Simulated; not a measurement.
# Au6Pr6Cd3, r2SCAN: a self-consistent calculation at fixed positions

Program: an electronic-structure code (development build), plane waves with its own PAW datasets. The system is an isolated atom, molecule or cluster in a periodic box.

## Input

Lengths are in Å, energies in eV and positions fractional. Keys for the starting density, mixing and convergence are left out.

```yaml
crystal:
  lattice:
    - [14.826574, 0.0, 0.0]
    - [0.0, 14.342471, 0.0]
    - [0.0, 0.0, 15.201362]
  atoms:
    - { symbol: Au, position: [0.61812264, 0.30303883, 0.416330919] }
    - { symbol: Pr, position: [0.657808768, 0.510763565, 0.466750635] }
    - { symbol: Au, position: [0.462665062, 0.503942175, 0.521716774] }
    - { symbol: Au, position: [0.712911255, 0.67202487, 0.580416985] }
    - { symbol: Cd, position: [0.602668441, 0.525229624, 0.659545942] }
    - { symbol: Pr, position: [0.507146212, 0.703221127, 0.57786107] }
    - { symbol: Au, position: [0.320004522, 0.692672656, 0.637070437] }
    - { symbol: Pr, position: [0.525624574, 0.313507733, 0.593063331] }
    - { symbol: Au, position: [0.373474064, 0.296778873, 0.719989397] }
    - { symbol: Cd, position: [0.32383611, 0.373324312, 0.54580978] }
    - { symbol: Pr, position: [0.381201678, 0.505583805, 0.709391797] }
    - { symbol: Pr, position: [0.438517868, 0.393579763, 0.360311823] }
    - { symbol: Au, position: [0.325866108, 0.544971427, 0.280010603] }
    - { symbol: Cd, position: [0.488481665, 0.610355465, 0.372292972] }
    - { symbol: Pr, position: [0.287088745, 0.587611512, 0.469826015] }
kpoints:
  mp_grid: { grid: [1, 1, 1], shift: [0.0, 0.0, 0.0] }
magnetization:
  spin_polarized: false
scf:
  occupations: { method: fermi_dirac }
hamiltonian:
  pseudopotentials: { kind: paw }
  xc: r2scan
total_charge: -1
basis:
  ecutwfc: 500
```

## Result

- Free energy: -145462.6620 eV per cell, -9697.5108 eV per atom (its zero depends on the PAW datasets)
- Energy extrapolated to zero smearing: -145461.3396 eV per cell
- Valence electrons: 253
- k-points at the start of the run: 1
- Spin: not polarised

Electrons near each atom are the smooth valence density's integral over a sphere (radii in Å: Au 1.40, Pr 1.40, Cd 1.40). The spheres may overlap, only waves up to 11 Å⁻¹ are summed, and the values aren't ionic charges.

| Atom | Electrons |
|---|---|
| Au 1 | 17.82 |
| Pr 2 | 10.40 |
| Au 3 | 18.09 |
| Au 4 | 17.80 |
| Cd 5 | 18.78 |
| Pr 6 | 10.39 |
| Au 7 | 17.85 |
| Pr 8 | 10.39 |
| Au 9 | 17.81 |
| Cd 10 | 18.78 |
| Pr 11 | 10.38 |
| Pr 12 | 10.40 |
| Au 13 | 17.81 |
| Cd 14 | 18.78 |
| Pr 15 | 10.40 |

Long-wave Fourier components of the smooth valence density, as its integral over the cell times exp(-iG·r), in electrons:

| h k l | d, Å | Re | Im |
|---|---|---|---|
| 0 0 1 | 15.201 | -170 | 34.7 |
| 1 0 0 | 14.827 | -165 | -39.8 |
| 0 1 0 | 14.342 | -165 | 6.25 |
| 1 0 1 | 10.614 | 115 | -9.56 |
| 1 0 -1 | 10.614 | 106 | 29.7 |
| 0 1 1 | 10.432 | 109 | -18.5 |
| 0 1 -1 | 10.432 | 111 | 1.42 |
| 1 1 0 | 10.309 | 103 | 35.8 |
| 1 -1 0 | 10.309 | 115 | 22.6 |
| 1 1 1 | 8.532 | -63.9 | -26.8 |
| 1 1 -1 | 8.532 | -76.4 | 2.69 |
| 1 -1 1 | 8.532 | -59.9 | 20.0 |
| 1 -1 -1 | 8.532 | -91.4 | -37.0 |
| 0 0 2 | 7.601 | 25.9 | -35.6 |

This state isn't known to be the ground state.
